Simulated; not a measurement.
# Li8Zn4Sn4, a composed functional: a self-consistent calculation at fixed positions

Program: an electronic-structure code (development build), plane waves with its own PAW datasets. The cell is a known structure type with other elements put in, at an estimated volume. It was generated, and needn't be a real material.

## Input

Lengths are in Å, energies in eV and positions fractional. Keys for the starting density, mixing and convergence are left out.

```yaml
crystal:
  lattice:
    - [4.502775, 0.0, 0.0]
    - [-2.251388, 3.899518, 0.0]
    - [0.0, 0.0, 17.43858]
  atoms:
    - { symbol: Li, position: [0.3333, 0.6667, 0.042] }
    - { symbol: Li, position: [0.6667, 0.3333, 0.958] }
    - { symbol: Zn, position: [0.0, 0.0, 0.385] }
    - { symbol: Zn, position: [0.0, 0.0, 0.615] }
    - { symbol: Li, position: [0.3333, 0.6667, 0.542] }
    - { symbol: Li, position: [0.6667, 0.3333, 0.458] }
    - { symbol: Zn, position: [0.0, 0.0, 0.135] }
    - { symbol: Zn, position: [0.0, 0.0, 0.865] }
    - { symbol: Sn, position: [0.3333, 0.6667, 0.875] }
    - { symbol: Sn, position: [0.6667, 0.3333, 0.125] }
    - { symbol: Li, position: [0.3333, 0.6667, 0.708] }
    - { symbol: Li, position: [0.6667, 0.3333, 0.292] }
    - { symbol: Li, position: [0.3333, 0.6667, 0.208] }
    - { symbol: Li, position: [0.6667, 0.3333, 0.792] }
    - { symbol: Sn, position: [0.3333, 0.6667, 0.375] }
    - { symbol: Sn, position: [0.6667, 0.3333, 0.625] }
kpoints:
  mp_grid: { grid: [5, 5, 1], shift: [0.0, 0.0, 0.5] }
magnetization:
  spin_polarized: false
scf:
  occupations: { method: fermi_dirac }
  lower_state_search: "off"
hamiltonian:
  pseudopotentials: { kind: paw }
  xc: { exchange: r2scan, correlation: pbesol }
basis:
  ecutwfc: 500
```

## Result

- Free energy: -39163.3157 eV per cell, -2447.7072 eV per atom (its zero depends on the PAW datasets)
- Energy extrapolated to zero smearing: -39163.2665 eV per cell
- Valence electrons: 128
- k-points at the start of the run: 9
- Spin: not polarised

Electrons near each atom are the smooth valence density's integral over a sphere (radii in Å: Li 1.40, Zn 1.40, Sn 1.40). The spheres may overlap, only waves up to 11 Å⁻¹ are summed, and the values aren't ionic charges.

| Atom | Electrons |
|---|---|
| Li 1 | 2.58 |
| Li 2 | 2.58 |
| Zn 3 | 11.30 |
| Zn 4 | 11.30 |
| Li 5 | 2.62 |
| Li 6 | 2.62 |
| Zn 7 | 11.31 |
| Zn 8 | 11.31 |
| Sn 9 | 12.48 |
| Sn 10 | 12.48 |
| Li 11 | 2.59 |
| Li 12 | 2.59 |
| Li 13 | 2.61 |
| Li 14 | 2.61 |
| Sn 15 | 12.49 |
| Sn 16 | 12.49 |

Long-wave Fourier components of the smooth valence density, as its integral over the cell times exp(-iG·r), in electrons:

| h k l | d, Å | Re | Im |
|---|---|---|---|
| 0 0 1 | 17.439 | -2.11 | 0.00 |
| 0 0 3 | 5.813 | -5.71 | 0.00 |
| 0 0 4 | 4.360 | -72.3 | 0.00 |
| 1 -1 0 | 3.900 | 9.78 | 0.00 |
| 0 1 0 | 3.900 | 9.81 | 0.00 |
| 1 0 0 | 3.900 | 9.81 | 0.00 |
| 1 -1 1 | 3.805 | -1.67 | 0.00 |
| 1 -1 -1 | 3.805 | -1.70 | 0.00 |
| 0 1 1 | 3.805 | -1.67 | 0.00 |
| 0 1 -1 | 3.805 | -1.70 | 0.00 |
| 1 0 1 | 3.805 | -1.70 | 0.00 |
| 1 0 -1 | 3.805 | -1.67 | 0.00 |
| 1 -1 2 | 3.560 | -25.6 | 0.00 |
| 1 -1 -2 | 3.560 | 25.6 | 0.00 |

This state isn't known to be the ground state.
